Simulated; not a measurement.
# As4Zr2, r2SCAN: a self-consistent calculation at fixed positions

Program: an electronic-structure code (development build), plane waves with its own PAW datasets. The cell is a known structure type with other elements put in, then strained and with its atoms displaced. It was generated, and needn't be a real material.

## Input

Lengths are in Å, energies in eV and positions fractional. Keys for the starting density, mixing and convergence are left out.

```yaml
crystal:
  lattice:
    - [-0.023584, 3.840637, 3.874885]
    - [3.844977, -0.0654, 3.9167]
    - [3.857713, 3.895188, -0.078136]
  atoms:
    - { symbol: As, position: [0.62383, 0.622058, 0.625247] }
    - { symbol: As, position: [0.115575, 0.641037, 0.615215] }
    - { symbol: As, position: [0.63706, 0.601899, 0.126305] }
    - { symbol: As, position: [0.636014, 0.106387, 0.636085] }
    - { symbol: Zr, position: [0.02451, 0.984302, 0.003549] }
    - { symbol: Zr, position: [0.247545, 0.26178, 0.247146] }
kpoints:
  mp_grid: { grid: [4, 4, 4], shift: [0.5, 0.0, 0.5] }
magnetization:
  spin_polarized: false
scf:
  occupations: { method: fermi_dirac }
  lower_state_search: "off"
hamiltonian:
  pseudopotentials: { kind: paw }
  xc: r2scan
basis:
  ecutwfc: 500
```

## Result

- Free energy: -27847.8617 eV per cell, -4641.3103 eV per atom (its zero depends on the PAW datasets)
- Energy extrapolated to zero smearing: -27847.7982 eV per cell
- Valence electrons: 84
- k-points at the start of the run: 32
- Spin: not polarised

Electrons near each atom are the smooth valence density's integral over a sphere (radii in Å: As 1.40, Zr 1.40). The spheres may overlap, only waves up to 11 Å⁻¹ are summed, and the values aren't ionic charges.

| Atom | Electrons |
|---|---|
| As 1 | 14.10 |
| As 2 | 14.11 |
| As 3 | 14.08 |
| As 4 | 14.09 |
| Zr 5 | 9.86 |
| Zr 6 | 9.85 |

Long-wave Fourier components of the smooth valence density, as the integral over the cell of the density times exp(-iG·r), in electrons:

| h k l | d, Å | Re | Im |
|---|---|---|---|
| 0 0 1 | 4.557 | -8.74 | 8.73 |
| 0 1 0 | 4.538 | -9.10 | 10.2 |
| 1 0 0 | 4.475 | -7.18 | 9.31 |
| 1 1 1 | 4.438 | -8.31 | -9.90 |
| 1 1 0 | 3.933 | 1.05 | 0.03 |
| 1 0 1 | 3.899 | -2.07 | -1.64 |
| 0 1 1 | 3.863 | -2.38 | 0.90 |
| 0 1 -1 | 2.813 | 10.8 | -4.47 |
| 1 0 -1 | 2.769 | 10.5 | 0.05 |
| 1 -1 0 | 2.748 | 10.3 | -2.78 |
| 1 2 1 | 2.743 | 10.1 | -0.64 |
| 1 1 2 | 2.740 | 10.3 | -1.46 |
| 2 1 1 | 2.728 | 10.2 | -3.37 |
| 1 1 -1 | 2.392 | 16.3 | -15.9 |

This state isn't known to be the ground state.
